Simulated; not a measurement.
# BAg2Sn2, PBEsol with spin-orbit coupling: a self-consistent calculation at fixed positions

Program: an electronic-structure code (development build), plane waves with its own PAW datasets. The cell is a known structure type with other elements put in, then strained and with its atoms displaced. It was generated, and needn't be a real material.

## Input

Lengths are in Å, energies in eV and positions fractional. Keys for the starting density, mixing and convergence are left out.

```yaml
crystal:
  lattice:
    - [0.002601, 4.280469, 0.049811]
    - [4.578522, 0.002601, 0.009074]
    - [2.279856, 2.082767, -5.252561]
  atoms:
    - { symbol: B, position: [0.997509, 0.001245, 0.007911] }
    - { symbol: Ag, position: [0.743197, 0.259593, 0.503042] }
    - { symbol: Ag, position: [0.258679, 0.738133, 0.507745] }
    - { symbol: Sn, position: [0.383165, 0.381137, 0.245133] }
    - { symbol: Sn, position: [0.62458, 0.618776, 0.747169] }
kpoints:
  mp_grid: { grid: [5, 4, 4], shift: [0.0, 0.5, 0.0] }
magnetization:
  noncollinear: true
  spin_orbit: true
scf:
  occupations: { method: cold, width: 0.0631 }
hamiltonian:
  pseudopotentials: { kind: paw_fr }
  xc: pbesol
basis:
  ecutwfc: 420
```

## Result

- Free energy: -27099.3035 eV per cell, -5419.8607 eV per atom (its zero depends on the PAW datasets)
- Energy extrapolated to zero smearing: -27099.3034 eV per cell
- Valence electrons: 69
- k-points at the start of the run: 40
- Spin: spinor wavefunctions, with every site's spin moment under 0.01 μB

Electrons near each atom are the smooth valence density's integral over a sphere (radii in Å: B 1.15, Ag 1.40, Sn 1.40). The spheres may overlap, only waves up to 11 Å⁻¹ are summed, and the values aren't ionic charges.

| Atom | Electrons |
|---|---|
| B 1 | 1.91 |
| Ag 2 | 18.35 |
| Ag 3 | 18.36 |
| Sn 4 | 12.50 |
| Sn 5 | 12.58 |

Long-wave Fourier components of the smooth valence density, as its integral over the cell times exp(-iG·r), in electrons:

| h k l | d, Å | Re | Im |
|---|---|---|---|
| 0 0 1 | 5.281 | -30.4 | 1.01 |
| 0 1 0 | 4.207 | -15.3 | -0.03 |
| 0 1 1 | 4.195 | -10.6 | -0.49 |
| 1 0 0 | 3.998 | -14.2 | 0.39 |
| 1 0 1 | 3.935 | -10.1 | -0.14 |
| 1 1 1 | 3.128 | -7.85 | 0.80 |
| 1 -1 0 | 3.125 | -7.69 | -0.05 |
| 0 1 -1 | 2.796 | 13.3 | -0.12 |
| 0 1 2 | 2.785 | 11.1 | 0.48 |
| 1 0 -1 | 2.750 | 12.0 | -0.41 |
| 1 1 0 | 2.715 | 25.1 | 0.01 |
| 1 -1 -1 | 2.706 | 23.9 | 0.55 |
| 1 0 2 | 2.689 | 9.56 | 0.31 |
| 1 -1 1 | 2.673 | 23.8 | -1.09 |

This state isn't known to be the ground state.
